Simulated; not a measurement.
# As2Li2O6, LDA: a self-consistent calculation at fixed positions

Program: an electronic-structure code (development build), plane waves with its own PAW datasets. The cell is strained, with displaced atoms. It was generated, and needn't be a real material.

## Input

Lengths are in Å, energies in eV and positions fractional. Keys for the starting density, mixing and convergence are left out.

```yaml
crystal:
  lattice:
    - [2.357202, 4.068012, -0.01746]
    - [-2.334095, 4.054671, -0.009704]
    - [-0.015343, -2.723012, 4.629974]
  atoms:
    - { symbol: As, position: [0.323872, 0.341542, 0.004771] }
    - { symbol: As, position: [0.674592, 0.650665, 0.983327] }
    - { symbol: Li, position: [0.122029, 0.13149, 0.407895] }
    - { symbol: Li, position: [0.878387, 0.852733, 0.573127] }
    - { symbol: O, position: [0.277836, 0.561666, 0.788853] }
    - { symbol: O, position: [0.920677, 0.296777, 0.766711] }
    - { symbol: O, position: [0.530858, 0.947908, 0.766009] }
    - { symbol: O, position: [0.721172, 0.420432, 0.217216] }
    - { symbol: O, position: [0.080519, 0.69319, 0.210737] }
    - { symbol: O, position: [0.444644, 0.070366, 0.210117] }
kpoints:
  mp_grid: { grid: [5, 5, 4], shift: [0.0, 0.0, 0.5] }
magnetization:
  spin_polarized: false
scf:
  occupations: { method: fermi_dirac }
  lower_state_search: "off"
hamiltonian:
  pseudopotentials: { kind: paw }
  xc: lda
basis:
  ecutwfc: 420
```

## Result

- Free energy: -13283.0594 eV per cell, -1328.3059 eV per atom (its zero depends on the PAW datasets)
- Energy extrapolated to zero smearing: -13283.0594 eV per cell
- Valence electrons: 72
- k-points at the start of the run: 50
- Spin: not polarised

Electrons near each atom are the smooth valence density's integral over a sphere (radii in Å: As 1.40, Li 1.40, O 0.95). The spheres may overlap, only waves up to 11 Å⁻¹ are summed, and the values aren't ionic charges.

| Atom | Electrons |
|---|---|
| As 1 | 17.34 |
| As 2 | 16.44 |
| Li 3 | 3.79 |
| Li 4 | 3.55 |
| O 5 | 5.86 |
| O 6 | 5.88 |
| O 7 | 5.80 |
| O 8 | 5.80 |
| O 9 | 5.92 |
| O 10 | 5.83 |

Long-wave Fourier components of the smooth valence density, as the integral over the cell of the density times exp(-iG·r), in electrons:

| h k l | d, Å | Re | Im |
|---|---|---|---|
| 0 0 1 | 4.621 | 26.2 | 0.90 |
| 1 1 -1 | 3.904 | -12.8 | 1.40 |
| 1 0 0 | 3.901 | -9.75 | -0.84 |
| 0 1 0 | 3.889 | -12.9 | -1.35 |
| 1 0 -1 | 3.521 | -12.2 | -0.32 |
| 0 1 -1 | 3.499 | -13.8 | -0.01 |
| 1 1 0 | 3.494 | -12.8 | -0.13 |
| 1 1 -2 | 2.645 | -12.1 | 0.08 |
| 0 1 1 | 2.633 | -14.0 | -0.54 |
| 1 0 1 | 2.631 | -11.1 | -1.43 |
| 2 1 -1 | 2.351 | 11.0 | -0.18 |
| 1 -1 0 | 2.346 | 6.47 | -0.99 |
| 1 2 -1 | 2.339 | 10.1 | 0.26 |
| 0 0 2 | 2.310 | -2.00 | -0.30 |

This state isn't known to be the ground state.
